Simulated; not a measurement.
# KNi2In9, PBE: a self-consistent calculation at fixed positions

Program: an electronic-structure code (development build), plane waves with its own PAW datasets. The cell matches entry 4301695 of the Crystallography Open Database, at 0.971 times its volume per atom.

## Input

Lengths are in Å, energies in eV and positions fractional. Keys for the starting density, mixing and convergence are left out.

```yaml
crystal:
  lattice:
    - [4.35304, 7.539683, 0.0]
    - [-4.35304, 7.539683, 0.0]
    - [0.0, 0.0, 4.196822]
  atoms:
    - { symbol: K, position: [0.0, 0.0, 0.0] }
    - { symbol: Ni, position: [0.3333, 0.3334, 0.0] }
    - { symbol: Ni, position: [0.6666, 0.6667, 0.0] }
    - { symbol: In, position: [0.20837, 0.20837, 0.5] }
    - { symbol: In, position: [0.79163, 0.41674, 0.5] }
    - { symbol: In, position: [0.58326, 0.20837, 0.5] }
    - { symbol: In, position: [0.79163, 0.79163, 0.5] }
    - { symbol: In, position: [0.20837, 0.58326, 0.5] }
    - { symbol: In, position: [0.41674, 0.79163, 0.5] }
    - { symbol: In, position: [0.0, 0.5, 0.0] }
    - { symbol: In, position: [0.5, 0.5, 0.0] }
    - { symbol: In, position: [0.5, 0.0, 0.0] }
kpoints:
  mp_grid: { grid: [3, 3, 4], shift: [0.0, 0.0, 0.5] }
magnetization:
  spin_polarized: false
scf:
  occupations: { method: fermi_dirac }
  lower_state_search: "off"
hamiltonian:
  pseudopotentials: { kind: paw }
  xc: pbe
basis:
  ecutwfc: 420
```

## Result

- Free energy: -63599.0716 eV per cell, -5299.9226 eV per atom (its zero depends on the PAW datasets)
- Energy extrapolated to zero smearing: -63598.9922 eV per cell
- Valence electrons: 162
- k-points at the start of the run: 8
- Spin: not polarised

Electrons near each atom are the smooth valence density's integral over a sphere (radii in Å: K 1.40, Ni 1.38, In 1.40). The spheres may overlap, only waves up to 11 Å⁻¹ are summed, and the values aren't ionic charges.

| Atom | Electrons |
|---|---|
| K 1 | 7.85 |
| Ni 2 | 17.79 |
| Ni 3 | 17.79 |
| In 4 | 11.49 |
| In 5 | 11.49 |
| In 6 | 11.49 |
| In 7 | 11.49 |
| In 8 | 11.49 |
| In 9 | 11.49 |
| In 10 | 11.64 |
| In 11 | 11.65 |
| In 12 | 11.64 |

Long-wave Fourier components of the smooth valence density, as its integral over the cell times exp(-iG·r), in electrons:

| h k l | d, Å | Re | Im |
|---|---|---|---|
| 0 1 0 | 7.540 | -29.1 | 0.01 |
| 1 0 0 | 7.540 | -29.1 | -0.01 |
| 1 1 0 | 7.540 | -29.1 | 0.00 |
| 1 -1 0 | 4.353 | 20.0 | 0.02 |
| 1 2 0 | 4.353 | 20.0 | -0.01 |
| 2 1 0 | 4.353 | 20.0 | 0.01 |
| 0 0 1 | 4.197 | 8.60 | 0.00 |
| 0 2 0 | 3.770 | -4.28 | 0.01 |
| 2 0 0 | 3.770 | -4.28 | -0.01 |
| 2 2 0 | 3.770 | -4.29 | 0.00 |
| 0 1 1 | 3.667 | -11.7 | 0.00 |
| 0 1 -1 | 3.667 | -11.7 | 0.00 |
| 1 0 1 | 3.667 | -11.7 | 0.00 |
| 1 0 -1 | 3.667 | -11.7 | 0.00 |

This state isn't known to be the ground state.
